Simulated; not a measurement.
# Hg4Se4, r2SCAN: a self-consistent calculation at fixed positions

Program: an electronic-structure code (development build), plane waves with its own PAW datasets. The cell is a known structure type with other elements put in, at an estimated volume. It was generated, and needn't be a real material.

## Input

Lengths are in Å, energies in eV and positions fractional. Keys for the starting density, mixing and convergence are left out.

```yaml
crystal:
  lattice:
    - [-3.941447, 3.941447, 3.442312]
    - [3.941447, -3.941447, 3.442312]
    - [3.941447, 3.941447, -3.442312]
  atoms:
    - { symbol: Hg, position: [0.75, 0.25, 0.5] }
    - { symbol: Hg, position: [0.25, 0.75, 0.5] }
    - { symbol: Hg, position: [0.25, 0.25, 0.0] }
    - { symbol: Hg, position: [0.75, 0.75, 0.0] }
    - { symbol: Se, position: [0.679, 0.179, 0.858] }
    - { symbol: Se, position: [0.179, 0.321, 0.5] }
    - { symbol: Se, position: [0.321, 0.821, 0.142] }
    - { symbol: Se, position: [0.821, 0.679, 0.5] }
kpoints:
  mp_grid: { grid: [4, 4, 3], shift: [0.0, 0.0, 0.5] }
magnetization:
  spin_polarized: false
scf:
  occupations: { method: fermi_dirac }
  lower_state_search: "off"
hamiltonian:
  pseudopotentials: { kind: paw }
  xc: r2scan
basis:
  ecutwfc: 500
```

## Result

- Free energy: -77222.3685 eV per cell, -9652.7961 eV per atom (its zero depends on the PAW datasets)
- Energy extrapolated to zero smearing: -77222.2728 eV per cell
- Valence electrons: 144
- k-points at the start of the run: 17
- Spin: not polarised

Electrons near each atom are the smooth valence density's integral over a sphere (radii in Å: Hg 1.40, Se 1.40). The spheres may overlap, only waves up to 11 Å⁻¹ are summed, and the values aren't ionic charges.

| Atom | Electrons |
|---|---|
| Hg 1 | 18.63 |
| Hg 2 | 18.63 |
| Hg 3 | 18.31 |
| Hg 4 | 18.31 |
| Se 5 | 14.86 |
| Se 6 | 14.86 |
| Se 7 | 14.86 |
| Se 8 | 14.86 |

Long-wave Fourier components of the smooth valence density, as the integral over the cell of the density times exp(-iG·r), in electrons:

| h k l | d, Å | Re | Im |
|---|---|---|---|
| 0 0 1 | 5.574 | -10.5 | 0.00 |
| 1 -1 0 | 5.574 | -10.5 | 0.00 |
| 1 -1 1 | 3.941 | 28.2 | 0.00 |
| 1 -1 -1 | 3.941 | 28.2 | 0.00 |
| 1 1 -1 | 3.442 | -8.12 | 0.00 |
| 0 1 1 | 3.138 | 31.4 | 0.00 |
| 0 1 -2 | 3.138 | -31.4 | 0.00 |
| 1 0 1 | 3.138 | -31.4 | 0.00 |
| 1 0 -2 | 3.138 | 31.4 | 0.00 |
| 1 -2 0 | 3.138 | -31.4 | 0.00 |
| 1 -2 1 | 3.138 | 31.4 | 0.00 |
| 2 -1 0 | 3.138 | 31.4 | 0.00 |
| 2 -1 -1 | 3.138 | -31.4 | 0.00 |
| 0 2 -1 | 2.929 | -7.97 | 0.00 |

This state isn't known to be the ground state.
